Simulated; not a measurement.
# K2, r2SCAN: a self-consistent calculation at fixed positions

Program: an electronic-structure code (development build), plane waves with its own PAW datasets. The system is an isolated atom, molecule or cluster in a periodic box.

## Input

Lengths are in Å, energies in eV and positions fractional. Keys for the starting density, mixing and convergence are left out.

```yaml
crystal:
  lattice:
    - [11.049148, 0.0, 0.0]
    - [0.0, 10.340954, 0.0]
    - [0.0, 0.0, 15.133748]
  atoms:
    - { symbol: K, position: [0.836598, 0.761454, 0.075178] }
    - { symbol: K, position: [0.784142, 0.71643, 0.827869] }
kpoints:
  mp_grid: { grid: [1, 1, 1], shift: [0.0, 0.0, 0.0] }
magnetization:
  spin_polarized: false
scf:
  occupations: { method: fermi_dirac, width: 0.038 }
  lower_state_search: "off"
hamiltonian:
  pseudopotentials: { kind: paw }
  xc: r2scan
basis:
  ecutwfc: 500
```

## Result

- Free energy: -3083.6980 eV per cell, -1541.8490 eV per atom (its zero depends on the PAW datasets)
- Energy extrapolated to zero smearing: -3083.6980 eV per cell
- Valence electrons: 18
- k-points at the start of the run: 1
- Spin: not polarised

Electrons near each atom are the smooth valence density's integral over a sphere (radii in Å: K 1.40). The spheres may overlap, only waves up to 11 Å⁻¹ are summed, and the values aren't ionic charges.

| Atom | Electrons |
|---|---|
| K 1 | 7.79 |
| K 2 | 7.79 |

Long-wave Fourier components of the smooth valence density, as its integral over the cell times exp(-iG·r), in electrons:

| h k l | d, Å | Re | Im |
|---|---|---|---|
| 0 0 1 | 15.134 | 12.0 | 3.77 |
| 1 0 0 | 11.049 | 6.11 | 15.3 |
| 0 1 0 | 10.341 | -1.14 | 16.3 |
| 1 0 1 | 8.924 | 0.73 | 9.73 |
| 1 0 -1 | 8.924 | 8.43 | 10.3 |
| 0 1 1 | 8.538 | -3.63 | 9.25 |
| 0 1 -1 | 8.538 | 3.02 | 12.6 |
| 0 0 2 | 7.567 | 0.59 | 0.41 |
| 1 1 0 | 7.550 | -14.2 | 4.54 |
| 1 -1 0 | 7.550 | 14.0 | -6.77 |
| 1 1 1 | 6.756 | -7.29 | 0.04 |
| 1 1 -1 | 6.756 | -11.1 | 7.81 |
| 1 -1 1 | 6.756 | 10.6 | -1.53 |
| 1 -1 -1 | 6.756 | 8.14 | -7.63 |

This state isn't known to be the ground state.
